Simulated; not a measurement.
# TeKCl6, Hartree-Fock: a self-consistent calculation at fixed positions

Program: an electronic-structure code (development build), plane waves with its own PAW datasets. The cell is a crystal's, with a point defect. It was generated, and needn't be a real material.

## Input

Lengths are in Å, energies in eV and positions fractional. Keys for the starting density, mixing and convergence are left out.

```yaml
crystal:
  lattice:
    - [0.003421, 6.891856, -0.169003]
    - [6.851647, 0.003421, -0.009101]
    - [3.43397, 3.567143, -5.068802]
  atoms:
    - { symbol: Te, position: [0.038762, 0.015699, 0.997669] }
    - { symbol: K, position: [0.728779, 0.240672, 0.476135] }
    - { symbol: Cl, position: [0.260743, 0.259255, 0.496575] }
    - { symbol: Cl, position: [0.706022, 0.742329, 0.515154] }
    - { symbol: Cl, position: [0.258509, 0.303454, 0.976429] }
    - { symbol: Cl, position: [0.260135, 0.709929, 0.004548] }
    - { symbol: Cl, position: [0.764521, 0.750343, 0.006267] }
    - { symbol: Cl, position: [0.732459, 0.218749, 0.037202] }
kpoints:
  mp_grid: { grid: [2, 2, 2], shift: [0, 0, 0] }
magnetization:
  spin_polarized: false
scf:
  occupations: { method: fermi_dirac, width: 0.055 }
hamiltonian:
  pseudopotentials: { kind: paw }
  xc: hf
basis:
  ecutwfc: 420
```

## Result

The hybrid ran on the mesh above. Its free energy and density were then corrected to a 3×3×4 mesh, by adding the change that a PBE run showed between the two meshes.

- Free energy: -14832.6707 eV per cell, -1854.0838 eV per atom (its zero depends on the PAW datasets)
- Valence electrons: 67
- k-points at the start of the run: 8
- Spin: not polarised

Electrons near each atom are the smooth valence density's integral over a sphere (radii in Å: Te 1.40, K 1.40, Cl 1.28). The spheres may overlap, only waves up to 11 Å⁻¹ are summed, and the values aren't ionic charges.

| Atom | Electrons |
|---|---|
| Te 1 | 13.65 |
| K 2 | 7.79 |
| Cl 3 | 6.21 |
| Cl 4 | 6.20 |
| Cl 5 | 6.22 |
| Cl 6 | 6.16 |
| Cl 7 | 6.19 |
| Cl 8 | 6.20 |

Long-wave Fourier components of the smooth valence density, as its integral over the cell times exp(-iG·r), in electrons:

| h k l | d, Å | Re | Im |
|---|---|---|---|
| 1 0 1 | 5.795 | 17.7 | -9.68 |
| 0 1 1 | 5.650 | 9.05 | 5.93 |
| 0 1 0 | 5.636 | 10.5 | -7.96 |
| 1 0 0 | 5.538 | 8.87 | 3.91 |
| 0 0 1 | 4.975 | 16.0 | -1.29 |
| 1 1 1 | 4.859 | 15.8 | -2.32 |
| 1 -1 0 | 4.855 | 15.8 | 2.04 |
| 1 1 2 | 3.541 | 6.17 | 0.35 |
| 1 -1 1 | 3.532 | 7.16 | 3.31 |
| 2 0 1 | 3.443 | 5.44 | 0.43 |
| 0 2 1 | 3.426 | 7.82 | -1.04 |
| 1 -1 -1 | 3.420 | 7.33 | -2.33 |
| 1 1 0 | 3.415 | 6.72 | 0.77 |
| 1 0 2 | 3.047 | 8.68 | 2.45 |

This state isn't known to be the ground state.
